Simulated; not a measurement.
# Sr2Mn2P2F2, HSE06: a self-consistent calculation at fixed positions

Program: an electronic-structure code (development build), plane waves with its own PAW datasets. The cell is a known structure type with other elements put in, at an estimated volume. It was generated, and needn't be a real material.

## Input

Lengths are in Å, energies in eV and positions fractional. Keys for the starting density, mixing and convergence are left out.

```yaml
crystal:
  lattice:
    - [4.067054, 0.0, 0.0]
    - [0.0, 4.067054, 0.0]
    - [0.0, 0.0, 9.248812]
  atoms:
    - { symbol: Sr, position: [0.25, 0.25, 0.33343] }
    - { symbol: Sr, position: [0.75, 0.75, 0.66657] }
    - { symbol: Mn, position: [0.25, 0.75, 0.0] }
    - { symbol: Mn, position: [0.75, 0.25, 0.0] }
    - { symbol: P, position: [0.75, 0.75, 0.1444] }
    - { symbol: P, position: [0.25, 0.25, 0.8556] }
    - { symbol: F, position: [0.25, 0.75, 0.5] }
    - { symbol: F, position: [0.75, 0.25, 0.5] }
kpoints:
  mp_grid: { grid: [3, 3, 1], shift: [0, 0, 0] }
magnetization:
  spin_polarized: false
scf:
  occupations: { method: fermi_dirac }
hamiltonian:
  pseudopotentials: { kind: paw }
  xc: hse06
basis:
  ecutwfc: 420
```

## Result

The hybrid ran on the mesh above. Its free energy and density were then corrected to a 5×5×2 mesh, by adding the change that a PBE run showed between the two meshes.

- Free energy: -18023.1310 eV per cell, -2252.8914 eV per atom (its zero depends on the PAW datasets)
- Valence electrons: 74
- k-points at the start of the run: 3
- Spin: not polarised

Electrons near each atom are the smooth valence density's integral over a sphere (radii in Å: Sr 1.40, Mn 1.40, P 1.39, F 0.96). The spheres may overlap, only waves up to 11 Å⁻¹ are summed, and the values aren't ionic charges.

| Atom | Electrons |
|---|---|
| Sr 1 | 7.97 |
| Sr 2 | 7.97 |
| Mn 3 | 14.50 |
| Mn 4 | 14.50 |
| P 5 | 4.62 |
| P 6 | 4.62 |
| F 7 | 6.75 |
| F 8 | 6.75 |

Long-wave Fourier components of the smooth valence density, as its integral over the cell times exp(-iG·r), in electrons:

| h k l | d, Å | Re | Im |
|---|---|---|---|
| 0 0 1 | 9.249 | 11.6 | 0.00 |
| 0 0 2 | 4.624 | 29.8 | 0.00 |
| 0 1 1 | 3.723 | -5.80 | 0.00 |
| 0 1 -1 | 3.723 | 5.80 | 0.00 |
| 1 0 1 | 3.723 | -5.80 | 0.00 |
| 1 0 -1 | 3.723 | 5.80 | 0.00 |
| 0 0 3 | 3.083 | 15.8 | 0.00 |
| 0 1 2 | 3.054 | 11.7 | 0.00 |
| 0 1 -2 | 3.054 | -11.7 | 0.00 |
| 1 0 2 | 3.054 | 11.7 | 0.00 |
| 1 0 -2 | 3.054 | -11.7 | 0.00 |
| 1 1 0 | 2.876 | 18.9 | 0.00 |
| 1 -1 0 | 2.876 | -18.9 | 0.00 |
| 1 1 1 | 2.746 | 11.4 | 0.00 |

This state isn't known to be the ground state.
